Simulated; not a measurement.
# Sb4H12, r2SCAN: a self-consistent calculation at fixed positions

Program: an electronic-structure code (development build), plane waves with its own PAW datasets. The cell is a known structure type with other elements put in, at an estimated volume. It was generated, and needn't be a real material.

## Input

Lengths are in Å, energies in eV and positions fractional. Keys for the starting density, mixing and convergence are left out.

```yaml
crystal:
  lattice:
    - [6.963477, 0.0, 0.0]
    - [0.0, 6.963477, 0.0]
    - [0.0, 0.0, 6.963477]
  atoms:
    - { symbol: Sb, position: [0.25, 0.25, 0.25] }
    - { symbol: Sb, position: [0.25, 0.75, 0.75] }
    - { symbol: Sb, position: [0.75, 0.75, 0.25] }
    - { symbol: Sb, position: [0.75, 0.25, 0.75] }
    - { symbol: H, position: [0.184, 0.5, 0.0] }
    - { symbol: H, position: [0.0, 0.684, 0.5] }
    - { symbol: H, position: [0.816, 0.5, 0.0] }
    - { symbol: H, position: [0.0, 0.316, 0.5] }
    - { symbol: H, position: [0.0, 0.184, 0.5] }
    - { symbol: H, position: [0.5, 0.0, 0.684] }
    - { symbol: H, position: [0.0, 0.816, 0.5] }
    - { symbol: H, position: [0.5, 0.0, 0.316] }
    - { symbol: H, position: [0.316, 0.5, 0.0] }
    - { symbol: H, position: [0.5, 0.0, 0.184] }
    - { symbol: H, position: [0.684, 0.5, 0.0] }
    - { symbol: H, position: [0.5, 0.0, 0.816] }
kpoints:
  mp_grid: { grid: [3, 3, 3], shift: [0.0, 0.0, 0.0] }
magnetization:
  spin_polarized: false
scf:
  occupations: { method: fermi_dirac }
  lower_state_search: "off"
hamiltonian:
  pseudopotentials: { kind: paw }
  xc: r2scan
basis:
  ecutwfc: 500
```

## Result

- Free energy: -26172.8090 eV per cell, -1635.8006 eV per atom (its zero depends on the PAW datasets)
- Energy extrapolated to zero smearing: -26172.6299 eV per cell
- Valence electrons: 72
- k-points at the start of the run: 4
- Spin: not polarised

Electrons near each atom are the smooth valence density's integral over a sphere (radii in Å: Sb 1.40, H 0.66). The spheres may overlap, only waves up to 11 Å⁻¹ are summed, and the values aren't ionic charges.

| Atom | Electrons |
|---|---|
| Sb 1 | 12.81 |
| Sb 2 | 12.81 |
| Sb 3 | 12.81 |
| Sb 4 | 12.81 |
| H 5 | 0.63 |
| H 6 | 0.63 |
| H 7 | 0.63 |
| H 8 | 0.63 |
| H 9 | 0.63 |
| H 10 | 0.63 |
| H 11 | 0.63 |
| H 12 | 0.63 |
| H 13 | 0.63 |
| H 14 | 0.63 |
| H 15 | 0.63 |
| H 16 | 0.63 |

Long-wave Fourier components of the smooth valence density, as its integral over the cell times exp(-iG·r), in electrons:

| h k l | d, Å | Re | Im |
|---|---|---|---|
| 0 1 1 | 4.924 | -3.01 | 0.00 |
| 0 1 -1 | 4.924 | -3.01 | 0.00 |
| 1 0 1 | 4.924 | -3.01 | 0.00 |
| 1 0 -1 | 4.924 | -3.01 | 0.00 |
| 1 1 0 | 4.924 | -3.01 | 0.00 |
| 1 -1 0 | 4.924 | -3.01 | 0.00 |
| 1 1 1 | 4.020 | 0.00 | 43.0 |
| 1 1 -1 | 4.020 | 0.00 | -43.0 |
| 1 -1 1 | 4.020 | 0.00 | -43.0 |
| 1 -1 -1 | 4.020 | 0.00 | 43.0 |
| 0 0 2 | 3.482 | -35.8 | 0.00 |
| 0 2 0 | 3.482 | -35.8 | 0.00 |
| 2 0 0 | 3.482 | -35.8 | 0.00 |
| 0 1 2 | 3.114 | -4.39 | 0.00 |

This state isn't known to be the ground state.
